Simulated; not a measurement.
# BaPdBi, PBEsol with spin-orbit coupling: a self-consistent calculation at fixed positions

Program: an electronic-structure code (development build), plane waves with its own PAW datasets. The cell is a known structure type with other elements put in, then strained and with its atoms displaced. It was generated, and needn't be a real material.

## Input

Lengths are in Å, energies in eV and positions fractional. Keys for the starting density, mixing and convergence are left out.

```yaml
crystal:
  lattice:
    - [-0.006203, 3.464472, 3.465881]
    - [3.459536, -0.000923, 3.4606]
    - [3.461967, 3.461622, -0.003353]
  atoms:
    - { symbol: Ba, position: [0.937521, 0.981761, 0.049169] }
    - { symbol: Pd, position: [0.239896, 0.260536, 0.317544] }
    - { symbol: Bi, position: [0.52399, 0.534365, 0.48538] }
kpoints:
  mp_grid: { grid: [5, 5, 5], shift: [0.0, 0.0, 0.0] }
magnetization:
  noncollinear: true
  spin_orbit: true
scf:
  occupations: { method: fermi_dirac }
hamiltonian:
  pseudopotentials: { kind: paw_fr }
  xc: pbesol
basis:
  ecutwfc: 420
```

## Result

- Free energy: -25059.9075 eV per cell, -8353.3025 eV per atom (its zero depends on the PAW datasets)
- Energy extrapolated to zero smearing: -25059.8644 eV per cell
- Valence electrons: 43
- k-points at the start of the run: 63
- Spin: spinor wavefunctions, with every site's spin moment under 0.01 μB

Electrons near each atom are the smooth valence density's integral over a sphere (radii in Å: Ba 1.40, Pd 1.40, Bi 1.40). The spheres may overlap, only waves up to 11 Å⁻¹ are summed, and the values aren't ionic charges.

| Atom | Electrons |
|---|---|
| Ba 1 | 7.55 |
| Pd 2 | 17.34 |
| Bi 3 | 13.03 |

Long-wave Fourier components of the smooth valence density, as its integral over the cell times exp(-iG·r), in electrons:

| h k l | d, Å | Re | Im |
|---|---|---|---|
| 1 0 0 | 4.005 | -4.40 | -10.5 |
| 0 0 1 | 4.001 | -11.0 | -15.3 |
| 0 1 0 | 3.997 | -5.72 | -11.2 |
| 1 1 1 | 3.996 | 1.14 | 16.6 |
| 1 1 0 | 3.465 | -0.61 | -1.16 |
| 0 1 1 | 3.464 | 1.94 | 4.12 |
| 1 0 1 | 3.463 | 1.37 | 4.38 |
| 1 0 -1 | 2.453 | 16.0 | 4.41 |
| 1 -1 0 | 2.450 | 17.7 | 2.22 |
| 2 1 1 | 2.450 | 16.3 | -4.76 |
| 0 1 -1 | 2.449 | 16.7 | 2.39 |
| 1 1 2 | 2.448 | 14.4 | -8.59 |
| 1 2 1 | 2.447 | 15.8 | -6.77 |
| 2 1 0 | 2.091 | -3.80 | 11.1 |

This state isn't known to be the ground state.
